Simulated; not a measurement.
# Ta2S4Sn2, r2SCAN: a self-consistent calculation at fixed positions

Program: an electronic-structure code (development build), plane waves with its own PAW datasets. The cell matches entry 1524322 of the Crystallography Open Database, at 1.049 times its volume per atom.

## Input

Lengths are in Å, energies in eV and positions fractional. Keys for the starting density, mixing and convergence are left out.

```yaml
crystal:
  lattice:
    - [1.675614, 2.902246, 0.0]
    - [-1.675614, 2.902246, 0.0]
    - [0.0, 0.0, 17.680822]
  atoms:
    - { symbol: Ta, position: [0.3333, 0.3334, 0.25] }
    - { symbol: Ta, position: [0.6666, 0.6667, 0.75] }
    - { symbol: S, position: [0.0, 0.0, 0.16] }
    - { symbol: S, position: [0.0, 0.0, 0.66] }
    - { symbol: S, position: [0.0, 0.0, 0.34] }
    - { symbol: S, position: [0.0, 0.0, 0.84] }
    - { symbol: Sn, position: [0.0, 0.0, 0.0] }
    - { symbol: Sn, position: [0.0, 0.0, 0.5] }
kpoints:
  mp_grid: { grid: [6, 6, 1], shift: [0.0, 0.0, 0.0] }
magnetization:
  spin_polarized: false
scf:
  occupations: { method: fermi_dirac }
  lower_state_search: "off"
hamiltonian:
  pseudopotentials: { kind: paw }
  xc: r2scan
basis:
  ecutwfc: 500
```

## Result

- Free energy: -35596.8022 eV per cell, -4449.6003 eV per atom (its zero depends on the PAW datasets)
- Energy extrapolated to zero smearing: -35596.7575 eV per cell
- Valence electrons: 78
- k-points at the start of the run: 13
- Spin: not polarised

Electrons near each atom are the smooth valence density's integral over a sphere (radii in Å: Ta 1.40, S 1.32, Sn 1.40). The spheres may overlap, only waves up to 11 Å⁻¹ are summed, and the values aren't ionic charges.

| Atom | Electrons |
|---|---|
| Ta 1 | 11.24 |
| Ta 2 | 11.24 |
| S 3 | 5.51 |
| S 4 | 5.51 |
| S 5 | 5.51 |
| S 6 | 5.51 |
| Sn 7 | 12.05 |
| Sn 8 | 12.05 |

Long-wave Fourier components of the smooth valence density, as its integral over the cell times exp(-iG·r), in electrons:

| h k l | d, Å | Re | Im |
|---|---|---|---|
| 0 0 2 | 8.840 | -7.17 | 0.00 |
| 0 0 4 | 4.420 | 28.9 | 0.00 |
| 0 0 6 | 2.947 | 13.4 | 0.00 |
| 0 1 0 | 2.902 | 19.3 | 0.00 |
| 1 0 0 | 2.902 | 19.3 | 0.00 |
| 1 1 0 | 2.902 | 19.3 | 0.00 |
| 0 1 1 | 2.864 | -10.7 | 0.00 |
| 0 1 -1 | 2.864 | 10.7 | 0.00 |
| 1 0 1 | 2.864 | -10.7 | 0.00 |
| 1 0 -1 | 2.864 | 10.7 | 0.00 |
| 1 1 1 | 2.864 | 10.7 | 0.00 |
| 1 1 -1 | 2.864 | -10.7 | 0.00 |
| 0 1 2 | 2.757 | 17.0 | 0.00 |
| 0 1 -2 | 2.757 | 17.0 | 0.00 |

This state isn't known to be the ground state.
